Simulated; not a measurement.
# SrHfO3, PBE with spin-orbit coupling: a self-consistent calculation at fixed positions

Program: an electronic-structure code (development build), plane waves with its own PAW datasets. The cell matches entry 1010425 of the Crystallography Open Database, at 1.023 times its volume per atom.

## Input

Lengths are in Å, energies in eV and positions fractional. Keys for the starting density, mixing and convergence are left out.

```yaml
crystal:
  lattice:
    - [4.100266, 0.0, 0.0]
    - [0.0, 4.100266, 0.0]
    - [0.0, 0.0, 4.100266]
  atoms:
    - { symbol: Sr, position: [0.0, 0.0, 0.0] }
    - { symbol: Hf, position: [0.5, 0.5, 0.5] }
    - { symbol: O, position: [0.5, 0.5, 0.0] }
    - { symbol: O, position: [0.0, 0.5, 0.5] }
    - { symbol: O, position: [0.5, 0.0, 0.5] }
kpoints:
  mp_grid: { grid: [5, 5, 5], shift: [0.5, 0.5, 0.5] }
magnetization:
  noncollinear: true
  spin_orbit: true
scf:
  occupations: { method: gaussian, width: 0.0203 }
hamiltonian:
  pseudopotentials: { kind: paw_fr }
  xc: pbe
basis:
  ecutwfc: 420
```

## Result

- Free energy: -20996.1364 eV per cell, -4199.2273 eV per atom (its zero depends on the PAW datasets)
- Energy extrapolated to zero smearing: -20996.1364 eV per cell
- Valence electrons: 54
- k-points at the start of the run: 10
- Spin: spinor wavefunctions, with every site's spin moment under 0.01 μB

Electrons near each atom are the smooth valence density's integral over a sphere (radii in Å: Sr 1.40, Hf 1.40, O 0.95). The spheres may overlap, only waves up to 11 Å⁻¹ are summed, and the values aren't ionic charges.

| Atom | Electrons |
|---|---|
| Sr 1 | 7.97 |
| Hf 2 | 24.67 |
| O 3 | 5.77 |
| O 4 | 5.77 |
| O 5 | 5.77 |

Long-wave Fourier components of the smooth valence density, as its integral over the cell times exp(-iG·r), in electrons:

| h k l | d, Å | Re | Im |
|---|---|---|---|
| 0 0 1 | 4.100 | -19.4 | 0.00 |
| 0 1 0 | 4.100 | -19.4 | 0.00 |
| 1 0 0 | 4.100 | -19.4 | 0.00 |
| 0 1 1 | 2.899 | 17.0 | 0.00 |
| 0 1 -1 | 2.899 | 17.0 | 0.00 |
| 1 0 1 | 2.899 | 17.0 | 0.00 |
| 1 0 -1 | 2.899 | 17.0 | 0.00 |
| 1 1 0 | 2.899 | 17.0 | 0.00 |
| 1 -1 0 | 2.899 | 17.0 | 0.00 |
| 1 1 1 | 2.367 | 0.03 | 0.00 |
| 1 1 -1 | 2.367 | 0.03 | 0.00 |
| 1 -1 1 | 2.367 | 0.03 | 0.00 |
| 1 -1 -1 | 2.367 | 0.03 | 0.00 |
| 0 0 2 | 2.050 | 24.5 | 0.00 |

This state isn't known to be the ground state.
